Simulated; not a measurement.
# PbRb2Cl5, PBE: a self-consistent calculation at fixed positions

Program: an electronic-structure code (development build), plane waves with its own PAW datasets. The cell is a crystal's, with a point defect. It was generated, and needn't be a real material.

## Input

Lengths are in Å, energies in eV and positions fractional. Keys for the starting density, mixing and convergence are left out.

```yaml
crystal:
  lattice:
    - [0.220694, 5.083299, 5.063483]
    - [5.367213, -0.016809, 5.300985]
    - [5.320803, 5.274392, 0.029601]
  atoms:
    - { symbol: Pb, position: [0.967252, 0.00865, 0.022501] }
    - { symbol: Rb, position: [0.227618, 0.237091, 0.271974] }
    - { symbol: Rb, position: [0.737794, 0.756751, 0.761158] }
    - { symbol: Cl, position: [0.773673, 0.22282, 0.249533] }
    - { symbol: Cl, position: [0.249019, 0.763675, 0.236257] }
    - { symbol: Cl, position: [0.216199, 0.774819, 0.772963] }
    - { symbol: Cl, position: [0.763165, 0.278275, 0.763147] }
    - { symbol: Cl, position: [0.238965, 0.304668, 0.690968] }
kpoints:
  mp_grid: { grid: [3, 3, 3], shift: [0.0, 0.0, 0.0] }
magnetization:
  spin_polarized: false
scf:
  occupations: { method: methfessel_paxton, width: 0.296 }
  lower_state_search: "off"
hamiltonian:
  pseudopotentials: { kind: paw }
  xc: pbe
basis:
  ecutwfc: 420
```

## Result

- Free energy: -23848.0333 eV per cell, -2981.0042 eV per atom (its zero depends on the PAW datasets)
- Energy extrapolated to zero smearing: -23848.0199 eV per cell
- Valence electrons: 67
- k-points at the start of the run: 14
- Spin: not polarised

Electrons near each atom are the smooth valence density's integral over a sphere (radii in Å: Pb 1.40, Rb 1.40, Cl 1.28). The spheres may overlap, only waves up to 11 Å⁻¹ are summed, and the values aren't ionic charges.

| Atom | Electrons |
|---|---|
| Pb 1 | 12.09 |
| Rb 2 | 7.43 |
| Rb 3 | 7.43 |
| Cl 4 | 6.28 |
| Cl 5 | 6.19 |
| Cl 6 | 6.19 |
| Cl 7 | 6.23 |
| Cl 8 | 6.16 |

Long-wave Fourier components of the smooth valence density, as its integral over the cell times exp(-iG·r), in electrons:

| h k l | d, Å | Re | Im |
|---|---|---|---|
| 0 1 0 | 6.113 | 11.7 | -6.32 |
| 1 1 1 | 6.084 | 14.0 | -6.44 |
| 0 0 1 | 6.040 | 10.6 | 4.20 |
| 1 0 0 | 5.750 | 14.5 | -3.74 |
| 0 1 1 | 5.226 | 3.40 | -1.58 |
| 1 0 1 | 5.182 | 2.76 | 3.04 |
| 1 1 0 | 5.159 | 14.7 | 0.08 |
| 1 2 1 | 3.772 | 14.7 | -1.24 |
| 1 1 2 | 3.746 | 5.81 | 2.41 |
| 0 1 -1 | 3.734 | 15.8 | 7.05 |
| 1 -1 0 | 3.617 | 5.64 | 3.88 |
| 2 1 1 | 3.583 | 14.5 | 4.24 |
| 1 0 -1 | 3.579 | 14.2 | 5.21 |
| 1 2 2 | 3.211 | 8.96 | -5.74 |

This state isn't known to be the ground state.
